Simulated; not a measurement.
# Pd5RhAg2, r2SCAN: a self-consistent calculation at fixed positions

Program: an electronic-structure code (development build), plane waves with its own PAW datasets. The cell is a crystal's, with a point defect. It was generated, and needn't be a real material.

## Input

Lengths are in Å, energies in eV and positions fractional. Keys for the starting density, mixing and convergence are left out.

```yaml
crystal:
  lattice:
    - [7.558789, 0.135157, 0.141077]
    - [0.067578, 3.833072, 0.03037]
    - [0.070539, 0.03037, 4.036146]
  atoms:
    - { symbol: Pd, position: [0.988068, 0.460781, 0.512247] }
    - { symbol: Pd, position: [0.491249, 0.509961, 0.454241] }
    - { symbol: Pd, position: [0.246259, 0.986397, 0.509891] }
    - { symbol: Pd, position: [0.766991, 0.01642, 0.508019] }
    - { symbol: Rh, position: [0.254263, 0.479261, 0.033836] }
    - { symbol: Pd, position: [0.761132, 0.570799, 0.984362] }
    - { symbol: Ag, position: [0.015489, 0.931074, 0.057957] }
    - { symbol: Ag, position: [0.504267, 0.963091, 0.989018] }
kpoints:
  mp_grid: { grid: [3, 5, 5], shift: [0.5, 0.5, 0.0] }
magnetization:
  spin_polarized: false
scf:
  occupations: { method: cold, width: 0.2491 }
  lower_state_search: "off"
hamiltonian:
  pseudopotentials: { kind: paw }
  xc: r2scan
basis:
  ecutwfc: 500
```

## Result

- Free energy: -56549.1737 eV per cell, -7068.6467 eV per atom (its zero depends on the PAW datasets)
- Energy extrapolated to zero smearing: -56549.1838 eV per cell
- Valence electrons: 145
- k-points at the start of the run: 38
- Spin: not polarised

Electrons near each atom are the smooth valence density's integral over a sphere (radii in Å: Pd 1.40, Rh 1.40, Ag 1.40). The spheres may overlap, only waves up to 11 Å⁻¹ are summed, and the values aren't ionic charges.

| Atom | Electrons |
|---|---|
| Pd 1 | 17.57 |
| Pd 2 | 17.45 |
| Pd 3 | 17.48 |
| Pd 4 | 17.51 |
| Rh 5 | 16.35 |
| Pd 6 | 17.60 |
| Ag 7 | 18.55 |
| Ag 8 | 18.42 |

Long-wave Fourier components of the smooth valence density, as its integral over the cell times exp(-iG·r), in electrons:

| h k l | d, Å | Re | Im |
|---|---|---|---|
| 1 0 0 | 7.552 | 2.81 | -0.03 |
| 0 0 1 | 4.034 | 0.26 | -7.01 |
| 0 1 0 | 3.831 | 2.94 | 11.0 |
| 2 0 0 | 3.776 | 2.83 | 4.73 |
| 1 0 1 | 3.612 | -7.08 | -0.96 |
| 1 0 -1 | 3.506 | 1.93 | 1.05 |
| 1 1 0 | 3.466 | -3.33 | -2.00 |
| 1 -1 0 | 3.369 | 4.42 | 0.03 |
| 2 0 1 | 2.807 | 1.90 | -11.2 |
| 0 1 1 | 2.798 | 2.69 | 14.7 |
| 0 1 -1 | 2.758 | 0.18 | 11.4 |
| 2 1 0 | 2.738 | 0.19 | -3.08 |
| 2 0 -1 | 2.709 | 3.27 | 0.42 |
| 1 1 1 | 2.668 | -5.90 | -3.55 |

This state isn't known to be the ground state.
